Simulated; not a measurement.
# NaSn2As2, a composed functional: a self-consistent calculation at fixed positions

Program: an electronic-structure code (development build), plane waves with its own PAW datasets. The cell is strained, with displaced atoms. It was generated, and needn't be a real material.

## Input

Lengths are in Å, energies in eV and positions fractional. Keys for the starting density, mixing and convergence are left out.

```yaml
crystal:
  lattice:
    - [4.08074, -0.0059, 0.023746]
    - [-2.045479, 3.584973, -0.018951]
    - [-1.987576, 1.178196, 9.350571]
  atoms:
    - { symbol: Na, position: [0.979266, 0.966594, 0.982497] }
    - { symbol: Sn, position: [0.236961, 0.872395, 0.651854] }
    - { symbol: Sn, position: [0.796026, 0.167572, 0.356327] }
    - { symbol: As, position: [0.413063, 0.656772, 0.178874] }
    - { symbol: As, position: [0.658086, 0.404567, 0.782928] }
kpoints:
  mp_grid: { grid: [5, 5, 2], shift: [0.0, 0.0, 0.5] }
magnetization:
  spin_polarized: false
scf:
  occupations: { method: cold, width: 0.1607 }
  lower_state_search: "off"
hamiltonian:
  pseudopotentials: { kind: paw }
  xc: { exchange: r2scan, correlation: pbe }
basis:
  ecutwfc: 500
```

## Result

- Free energy: -23293.5164 eV per cell, -4658.7033 eV per atom (its zero depends on the PAW datasets)
- Energy extrapolated to zero smearing: -23293.5176 eV per cell
- Valence electrons: 67
- k-points at the start of the run: 25
- Spin: not polarised

Electrons near each atom are the smooth valence density's integral over a sphere (radii in Å: Na 1.40, Sn 1.40, As 1.40). The spheres may overlap, only waves up to 11 Å⁻¹ are summed, and the values aren't ionic charges.

| Atom | Electrons |
|---|---|
| Na 1 | 8.27 |
| Sn 2 | 12.21 |
| Sn 3 | 12.02 |
| As 4 | 13.98 |
| As 5 | 14.24 |

Long-wave Fourier components of the smooth valence density, as the integral over the cell of the density times exp(-iG·r), in electrons:

| h k l | d, Å | Re | Im |
|---|---|---|---|
| 0 0 1 | 9.364 | 2.04 | 2.39 |
| 0 0 2 | 4.682 | -17.9 | -2.77 |
| 0 1 0 | 3.555 | 2.42 | 3.07 |
| 1 0 0 | 3.517 | -5.25 | 4.15 |
| 1 -1 -1 | 3.517 | -17.2 | 1.66 |
| 0 1 1 | 3.468 | -1.41 | 4.16 |
| 1 -1 0 | 3.452 | -5.08 | -0.85 |
| 1 0 -1 | 3.427 | -0.25 | -1.67 |
| 0 1 -1 | 3.196 | -6.49 | 6.06 |
| 1 0 1 | 3.172 | -0.61 | 2.07 |
| 1 -1 -2 | 3.153 | 9.24 | 2.52 |
| 0 0 3 | 3.121 | 5.83 | -5.02 |
| 1 -1 1 | 3.018 | 42.0 | 1.83 |
| 0 1 2 | 3.015 | 35.8 | 1.97 |

This state isn't known to be the ground state.
